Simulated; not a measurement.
# Mg2Pd2, PBEsol +U: a self-consistent calculation at fixed positions

Program: an electronic-structure code (development build), plane waves with its own PAW datasets. The cell matches entry 1538006 of the Crystallography Open Database, at 0.983 times its volume per atom.

## Input

Lengths are in Å, energies in eV and positions fractional. Keys for the starting density, mixing and convergence are left out.

```yaml
crystal:
  lattice:
    - [3.14155361, 3.14155361, 0.0]
    - [0.0, 3.14155361, 3.14155361]
    - [3.14155361, 0.0, 3.14155361]
  atoms:
    - { symbol: Mg, position: [0.0, 0.0, 0.0] }
    - { symbol: Mg, position: [0.5, 0.5, 0.5] }
    - { symbol: Pd, position: [0.25, 0.25, 0.25], spin: 1, spin_axis: [-0.01977, -0.96976, 0.24325] }
    - { symbol: Pd, position: [0.75, 0.75, 0.75], spin: 1, spin_axis: [0.22876, 0.9233, -0.30853] }
kpoints:
  mp_grid: { grid: [5, 5, 5], shift: [0.0, 0.0, 0.0] }
magnetization:
  noncollinear: true
  spin_orbit: false
scf:
  occupations: { method: fermi_dirac, width: 0.0657 }
hamiltonian:
  pseudopotentials: { kind: paw }
  xc: pbesol
  hubbard:
    projectors: all-electron-ortho-atomic
    sites: [{ species: Pd, l: d, u_eff: 0.92 }]
basis:
  ecutwfc: 420
```

## Result

- Free energy: -17640.0146 eV per cell, -4410.0037 eV per atom (its zero depends on the PAW datasets)
- Energy extrapolated to zero smearing: -17640.0068 eV per cell
- Valence electrons: 56
- k-points at the start of the run: 63
- Spin: spinor wavefunctions, with every site's spin moment under 0.01 μB

Electrons near each atom are the smooth valence density's integral over a sphere (radii in Å: Mg 1.40, Pd 1.40). The spheres may overlap, only waves up to 11 Å⁻¹ are summed, and the values aren't ionic charges.

| Atom | Electrons |
|---|---|
| Mg 1 | 9.28 |
| Mg 2 | 9.28 |
| Pd 3 | 17.35 |
| Pd 4 | 17.35 |

Eigenvalues of the Hubbard occupation matrices (spin and orbital together):

- Pd 3 4d: 0.97 0.97 0.97 0.97 0.98 0.98 0.98 0.98 0.98 0.98
- Pd 4 4d: 0.97 0.97 0.97 0.97 0.98 0.98 0.98 0.98 0.98 0.98

Long-wave Fourier components of the smooth valence density, as its integral over the cell times exp(-iG·r), in electrons:

| h k l | d, Å | Re | Im |
|---|---|---|---|
| 0 1 1 | 3.142 | -9.66 | 0.00 |
| 1 0 1 | 3.142 | -9.66 | 0.00 |
| 1 1 0 | 3.142 | -9.66 | 0.00 |
| 0 1 -1 | 2.221 | 29.3 | 0.00 |
| 1 0 -1 | 2.221 | 29.3 | 0.00 |
| 1 1 2 | 2.221 | 29.3 | 0.00 |
| 1 -1 0 | 2.221 | 29.3 | 0.00 |
| 1 2 1 | 2.221 | 29.3 | 0.00 |
| 2 1 1 | 2.221 | 29.3 | 0.00 |
| 0 0 2 | 1.814 | -1.80 | 0.00 |
| 0 2 0 | 1.814 | -1.80 | 0.00 |
| 2 0 0 | 1.814 | -1.80 | 0.00 |
| 2 2 2 | 1.814 | -1.80 | 0.00 |
| 0 2 2 | 1.571 | 19.0 | 0.00 |

This state isn't known to be the ground state.
